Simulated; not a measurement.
# I2Sb2Mo2, PBE with spin-orbit coupling: a self-consistent calculation at fixed positions

Program: an electronic-structure code (development build), plane waves with its own PAW datasets. The cell is a known structure type with other elements put in, at an estimated volume. It was generated, and needn't be a real material.

## Input

Lengths are in Å, energies in eV and positions fractional. Keys for the starting density, mixing and convergence are left out.

```yaml
crystal:
  lattice:
    - [4.25209425, 0.0, 0.0]
    - [0.0, 3.68514822, 0.0]
    - [0.0, 0.0, 8.45188709]
  atoms:
    - { symbol: I, position: [0.0, 0.5, 0.121] }
    - { symbol: I, position: [0.5, 0.0, 0.879] }
    - { symbol: Sb, position: [0.0, 0.0, 0.97] }
    - { symbol: Sb, position: [0.5, 0.5, 0.03] }
    - { symbol: Mo, position: [0.0, 0.0, 0.345], spin: 2, spin_axis: [0.0, 0.0, 1.0] }
    - { symbol: Mo, position: [0.5, 0.5, 0.655], spin: 2, spin_axis: [0.0, 0.0, 1.0] }
kpoints:
  mp_grid: { grid: [4, 5, 2], shift: [0.0, 0.0, 0.5] }
magnetization:
  noncollinear: true
  spin_orbit: true
scf:
  occupations: { method: fermi_dirac }
hamiltonian:
  pseudopotentials: { kind: paw_fr }
  xc: pbe
basis:
  ecutwfc: 420
```

## Result

- Free energy: -37875.4016 eV per cell, -6312.5669 eV per atom (its zero depends on the PAW datasets)
- Energy extrapolated to zero smearing: -37875.3067 eV per cell
- Valence electrons: 92
- k-points at the start of the run: 40 (the crystal's symmetry wasn't imposed)
- Spin: spinor wavefunctions
- Total spin moment of the cell: about (0.0, 0.0, 0.0) μB

Electrons near each atom are the smooth valence density's integral over a sphere (radii in Å: I 1.40, Sb 1.40, Mo 1.40). The spheres may overlap, only waves up to 11 Å⁻¹ are summed, and the values aren't ionic charges. The spin moments are the program's own, under a smooth weight round each atom that overlaps its neighbours', so an atom can show some of a neighbour's spin and they needn't add up to the total.

| Atom | Electrons | Spin moment (x, y, z), μB |
|---|---|---|
| I 1 | 16.66 | 0.00, 0.02, 0.00 |
| I 2 | 16.66 | 0.00, -0.02, 0.00 |
| Sb 3 | 15.00 | 0.00, 0.02, 0.00 |
| Sb 4 | 15.00 | 0.00, -0.02, 0.00 |
| Mo 5 | 12.37 | 0.00, 1.29, 0.00 |
| Mo 6 | 12.37 | 0.00, -1.29, 0.00 |

Long-wave Fourier components of the smooth valence density, as its integral over the cell times exp(-iG·r), in electrons:

| h k l | d, Å | Re | Im |
|---|---|---|---|
| 0 0 1 | 8.452 | 35.3 | 0.00 |
| 0 0 2 | 4.226 | 14.5 | 0.00 |
| 1 0 1 | 3.799 | 0.00 | -28.0 |
| 1 0 -1 | 3.799 | 0.00 | 28.0 |
| 0 1 1 | 3.378 | 0.00 | 4.46 |
| 0 1 -1 | 3.378 | 0.00 | -4.46 |
| 1 0 2 | 2.997 | 0.00 | 0.67 |
| 1 0 -2 | 2.997 | 0.00 | -0.67 |
| 0 0 3 | 2.817 | 16.0 | 0.00 |
| 1 1 0 | 2.785 | 12.1 | 0.00 |
| 1 -1 0 | 2.785 | 12.1 | 0.00 |
| 0 1 2 | 2.777 | 0.00 | 37.7 |
| 0 1 -2 | 2.777 | 0.00 | -37.7 |
| 1 1 1 | 2.645 | -4.82 | 0.00 |

This state isn't known to be the ground state.
